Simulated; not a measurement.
# Co2P2S2, r2SCAN0: a self-consistent calculation at fixed positions

Program: an electronic-structure code (development build), plane waves with its own PAW datasets. The cell is a known structure type with other elements put in, then strained and with its atoms displaced. It was generated, and needn't be a real material.

## Input

Lengths are in Å, energies in eV and positions fractional. Keys for the starting density, mixing and convergence are left out.

```yaml
crystal:
  lattice:
    - [4.445855, -0.000921, -0.000248]
    - [-0.001106, 5.339025, 0.000509]
    - [-0.000183, 0.000314, 3.290537]
  atoms:
    - { symbol: Co, position: [0.297097, 0.995228, 0.004461], spin: 3.0 }
    - { symbol: Co, position: [0.722771, 0.48606, 0.525082], spin: 3.0 }
    - { symbol: P, position: [0.052234, 0.365618, 0.04351] }
    - { symbol: P, position: [0.937996, 0.871417, 0.463343] }
    - { symbol: S, position: [0.44227, 0.638527, 0.974871] }
    - { symbol: S, position: [0.544765, 0.131768, 0.506552] }
kpoints:
  mp_grid: { grid: [2, 2, 3], shift: [0, 0, 0] }
magnetization:
  spin_polarized: true
scf:
  occupations: { method: gaussian, width: 0.0407 }
hamiltonian:
  pseudopotentials: { kind: paw }
  xc: r2scan0
basis:
  ecutwfc: 500
```

## Result

The hybrid ran on the mesh above. Its free energy and density were then corrected to a 4×4×6 mesh, by adding the change that an r2SCAN run showed between the two meshes.

- Free energy: -13588.0700 eV per cell, -2264.6783 eV per atom (its zero depends on the PAW datasets)
- Valence electrons: 56
- k-points at the start of the run: 8
- Spin: collinear, with every site's spin moment under 0.01 μB

Electrons near each atom are the smooth valence density's integral over a sphere (radii in Å: Co 1.39, P 1.39, S 1.32). The spheres may overlap, only waves up to 11 Å⁻¹ are summed, and the values aren't ionic charges.

| Atom | Electrons |
|---|---|
| Co 1 | 17.95 |
| Co 2 | 17.77 |
| P 3 | 4.72 |
| P 4 | 4.67 |
| S 5 | 5.87 |
| S 6 | 5.96 |

Long-wave Fourier components of the smooth valence density, as its integral over the cell times exp(-iG·r), in electrons:

| h k l | d, Å | Re | Im |
|---|---|---|---|
| 0 1 0 | 5.339 | 0.28 | -0.83 |
| 1 0 0 | 4.446 | -8.64 | 0.29 |
| 1 -1 0 | 3.417 | -3.66 | -23.7 |
| 1 1 0 | 3.416 | 0.13 | -23.8 |
| 0 0 1 | 3.291 | 0.12 | 1.31 |
| 0 1 1 | 2.801 | 19.3 | 0.34 |
| 0 1 -1 | 2.801 | 19.4 | 5.11 |
| 0 2 0 | 2.670 | 22.9 | 1.27 |
| 1 0 -1 | 2.645 | 0.68 | -23.8 |
| 1 0 1 | 2.645 | -3.47 | -26.0 |
| 1 -1 -1 | 2.370 | -4.97 | 3.48 |
| 1 -1 1 | 2.370 | -2.27 | 3.83 |
| 1 1 1 | 2.370 | -3.17 | -2.50 |
| 1 1 -1 | 2.370 | -6.10 | -4.20 |

This state isn't known to be the ground state. A hybrid can settle in a wrong state on a partly filled d or f shell, so these values are doubtful.
